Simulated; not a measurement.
# Ca4Cd2Sb4, r2SCAN: a self-consistent calculation at fixed positions

Program: an electronic-structure code (development build), plane waves with its own PAW datasets. The cell is a known structure type with other elements put in, then strained and with its atoms displaced. It was generated, and needn't be a real material.

## Input

Lengths are in Å, energies in eV and positions fractional. Keys for the starting density, mixing and convergence are left out.

```yaml
crystal:
  lattice:
    - [4.334907, -0.04506, 0.034735]
    - [2.253115, -8.375077, 0.058284]
    - [-0.059288, 0.036736, -7.5384]
  atoms:
    - { symbol: Ca, position: [0.302489, 0.403794, 0.399705] }
    - { symbol: Ca, position: [0.692035, 0.594987, 0.888896] }
    - { symbol: Ca, position: [0.476402, 0.062106, 0.725808] }
    - { symbol: Ca, position: [0.54334, 0.930795, 0.232363] }
    - { symbol: Cd, position: [0.077218, 0.813174, 0.58374] }
    - { symbol: Cd, position: [0.91521, 0.201064, 0.070447] }
    - { symbol: Sb, position: [0.066146, 0.877307, 0.947113] }
    - { symbol: Sb, position: [0.930171, 0.130401, 0.437949] }
    - { symbol: Sb, position: [0.344264, 0.34429, 0.015761] }
    - { symbol: Sb, position: [0.672911, 0.65878, 0.479974] }
kpoints:
  mp_grid: { grid: [4, 2, 3], shift: [0.5, 0.5, 0.5] }
magnetization:
  spin_polarized: false
scf:
  occupations: { method: fermi_dirac }
  lower_state_search: "off"
hamiltonian:
  pseudopotentials: { kind: paw }
  xc: r2scan
basis:
  ecutwfc: 500
```

## Result

- Free energy: -49827.6559 eV per cell, -4982.7656 eV per atom (its zero depends on the PAW datasets)
- Energy extrapolated to zero smearing: -49827.6559 eV per cell
- Valence electrons: 140
- k-points at the start of the run: 12
- Spin: not polarised

Electrons near each atom are the smooth valence density's integral over a sphere (radii in Å: Ca 1.40, Cd 1.40, Sb 1.40). The spheres may overlap, only waves up to 11 Å⁻¹ are summed, and the values aren't ionic charges.

| Atom | Electrons |
|---|---|
| Ca 1 | 8.45 |
| Ca 2 | 8.38 |
| Ca 3 | 8.47 |
| Ca 4 | 8.50 |
| Cd 5 | 18.99 |
| Cd 6 | 19.07 |
| Sb 7 | 13.35 |
| Sb 8 | 13.35 |
| Sb 9 | 13.48 |
| Sb 10 | 13.41 |

Long-wave Fourier components of the smooth valence density, as its integral over the cell times exp(-iG·r), in electrons:

| h k l | d, Å | Re | Im |
|---|---|---|---|
| 0 1 0 | 8.351 | 18.8 | -0.59 |
| 0 0 1 | 7.537 | 0.29 | -2.03 |
| 0 1 -1 | 5.622 | 19.9 | -27.4 |
| 0 1 1 | 5.569 | -21.4 | -23.1 |
| 1 1 0 | 4.216 | 18.3 | 0.35 |
| 0 2 0 | 4.176 | -19.0 | 2.86 |
| 1 0 0 | 4.174 | 18.4 | 2.27 |
| 0 0 2 | 3.769 | 44.3 | -1.21 |
| 1 1 -1 | 3.708 | 8.90 | -3.71 |
| 1 0 -1 | 3.671 | -5.61 | -4.51 |
| 0 2 -1 | 3.667 | -1.09 | 11.3 |
| 1 1 1 | 3.652 | -4.71 | -0.12 |
| 0 2 1 | 3.638 | -0.84 | 14.8 |
| 1 0 1 | 3.632 | 4.99 | -1.45 |

This state isn't known to be the ground state.
